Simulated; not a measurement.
# Cu2Sc2O4, PBE: a self-consistent calculation at fixed positions

Program: an electronic-structure code (development build), plane waves with its own PAW datasets. The cell matches entry 4000168 of the Crystallography Open Database, at 1.013 times its volume per atom.

## Input

Lengths are in Å, energies in eV and positions fractional. Keys for the starting density, mixing and convergence are left out.

```yaml
crystal:
  lattice:
    - [3.26129385, 0.0, 0.0]
    - [-1.63064693, 2.82436564, 0.0]
    - [0.0, 0.0, 11.48563578]
  atoms:
    - { symbol: Cu, position: [0.3333, 0.6667, 0.25], spin: 1, spin_axis: [-0.35482, -0.51598, -0.77966] }
    - { symbol: Cu, position: [0.6666, 0.3333, 0.75], spin: 1, spin_axis: [0.99128, -0.13139, 0.01005] }
    - { symbol: Sc, position: [0.0, 0.0, 0.0] }
    - { symbol: Sc, position: [0.0, 0.0, 0.5] }
    - { symbol: O, position: [0.3333, 0.6667, 0.09] }
    - { symbol: O, position: [0.6666, 0.3333, 0.59] }
    - { symbol: O, position: [0.3333, 0.6667, 0.41] }
    - { symbol: O, position: [0.6667, 0.3334, 0.91] }
kpoints:
  mp_grid: { grid: [6, 6, 2], shift: [0.0, 0.0, 0.5] }
magnetization:
  noncollinear: true
  spin_orbit: false
scf:
  occupations: { method: gaussian, width: 0.015 }
hamiltonian:
  pseudopotentials: { kind: paw }
  xc: pbe
basis:
  ecutwfc: 420
```

## Result

- Free energy: -19800.7558 eV per cell, -2475.0945 eV per atom (its zero depends on the PAW datasets)
- Energy extrapolated to zero smearing: -19800.7558 eV per cell
- Valence electrons: 84
- k-points at the start of the run: 36
- Spin: spinor wavefunctions, with every site's spin moment under 0.01 μB

Electrons near each atom are the smooth valence density's integral over a sphere (radii in Å: Cu 1.40, Sc 1.40, O 0.95). The spheres may overlap, only waves up to 11 Å⁻¹ are summed, and the values aren't ionic charges.

| Atom | Electrons |
|---|---|
| Cu 1 | 18.92 |
| Cu 2 | 18.92 |
| Sc 3 | 9.84 |
| Sc 4 | 9.84 |
| O 5 | 5.75 |
| O 6 | 5.75 |
| O 7 | 5.75 |
| O 8 | 5.75 |

Long-wave Fourier components of the smooth valence density, as its integral over the cell times exp(-iG·r), in electrons:

| h k l | d, Å | Re | Im |
|---|---|---|---|
| 0 0 2 | 5.743 | -7.25 | 0.00 |
| 0 0 4 | 2.871 | 29.7 | 0.00 |
| 0 1 0 | 2.824 | -10.9 | 0.00 |
| 1 -1 0 | 2.824 | -10.9 | -0.01 |
| 1 0 0 | 2.824 | -10.9 | -0.01 |
| 0 1 1 | 2.743 | 31.9 | 0.00 |
| 0 1 -1 | 2.743 | -31.9 | 0.00 |
| 1 -1 1 | 2.743 | 31.9 | 0.01 |
| 1 -1 -1 | 2.743 | -31.9 | -0.01 |
| 1 0 1 | 2.743 | -31.9 | -0.01 |
| 1 0 -1 | 2.743 | 31.9 | 0.01 |
| 0 1 2 | 2.534 | 20.7 | 0.00 |
| 0 1 -2 | 2.534 | 20.7 | 0.00 |
| 1 -1 2 | 2.534 | 20.7 | 0.00 |

This state isn't known to be the ground state.
